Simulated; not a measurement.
# As8Nd4, PBE: a self-consistent calculation at fixed positions

Program: an electronic-structure code (development build), plane waves with its own PAW datasets. The cell is strained, with displaced atoms. It was generated, and needn't be a real material.

## Input

Lengths are in Å, energies in eV and positions fractional. Keys for the starting density, mixing and convergence are left out.

```yaml
crystal:
  lattice:
    - [4.030281, -0.065027, -0.045893]
    - [-0.107956, 6.557506, 0.026441]
    - [0.971374, 0.0213, 9.512659]
  atoms:
    - { symbol: As, position: [0.240288, 0.637279, 0.173517] }
    - { symbol: As, position: [0.190009, 0.129777, 0.341107] }
    - { symbol: As, position: [0.718522, 0.350138, 0.829636] }
    - { symbol: As, position: [0.754622, 0.853641, 0.686327] }
    - { symbol: As, position: [0.843385, 0.393589, 0.474287] }
    - { symbol: As, position: [0.68154, 0.872281, 0.036074] }
    - { symbol: As, position: [0.176726, 0.601739, 0.562778] }
    - { symbol: As, position: [0.346303, 0.123843, 0.950083] }
    - { symbol: Nd, position: [0.772938, 0.319762, 0.151124] }
    - { symbol: Nd, position: [0.709068, 0.799863, 0.35812] }
    - { symbol: Nd, position: [0.214836, 0.667015, 0.855673] }
    - { symbol: Nd, position: [0.307038, 0.174176, 0.634586] }
kpoints:
  mp_grid: { grid: [5, 3, 2], shift: [0.5, 0.0, 0.5] }
magnetization:
  spin_polarized: false
scf:
  occupations: { method: fermi_dirac }
  lower_state_search: "off"
hamiltonian:
  pseudopotentials: { kind: paw }
  xc: pbe
basis:
  ecutwfc: 420
```

## Result

- Free energy: -68176.6721 eV per cell, -5681.3893 eV per atom (its zero depends on the PAW datasets)
- Energy extrapolated to zero smearing: -68175.6292 eV per cell
- Valence electrons: 176
- k-points at the start of the run: 15
- Spin: not polarised

Electrons near each atom are the smooth valence density's integral over a sphere (radii in Å: As 1.40, Nd 1.40). The spheres may overlap, only waves up to 11 Å⁻¹ are summed, and the values aren't ionic charges.

| Atom | Electrons |
|---|---|
| As 1 | 14.23 |
| As 2 | 14.21 |
| As 3 | 14.31 |
| As 4 | 14.18 |
| As 5 | 14.50 |
| As 6 | 14.18 |
| As 7 | 14.49 |
| As 8 | 14.31 |
| Nd 9 | 11.62 |
| Nd 10 | 11.64 |
| Nd 11 | 11.69 |
| Nd 12 | 11.68 |

Long-wave Fourier components of the smooth valence density, as its integral over the cell times exp(-iG·r), in electrons:

| h k l | d, Å | Re | Im |
|---|---|---|---|
| 0 0 1 | 9.523 | -0.83 | 4.71 |
| 0 1 0 | 6.555 | -3.55 | 0.46 |
| 0 1 1 | 5.418 | 11.5 | 1.48 |
| 0 1 -1 | 5.380 | 9.59 | 2.26 |
| 0 0 2 | 4.761 | 5.13 | -0.25 |
| 1 0 0 | 4.012 | 1.13 | 1.22 |
| 0 1 2 | 3.866 | 14.5 | 1.56 |
| 0 1 -2 | 3.839 | -15.2 | -9.68 |
| 1 0 1 | 3.823 | -23.4 | -3.42 |
| 1 0 -1 | 3.583 | -15.4 | 8.32 |
| 1 -1 0 | 3.474 | -14.4 | 0.35 |
| 1 1 0 | 3.373 | -16.4 | 1.96 |
| 1 -1 1 | 3.345 | 2.94 | -3.83 |
| 0 2 0 | 3.277 | -21.5 | -2.99 |

This state isn't known to be the ground state.
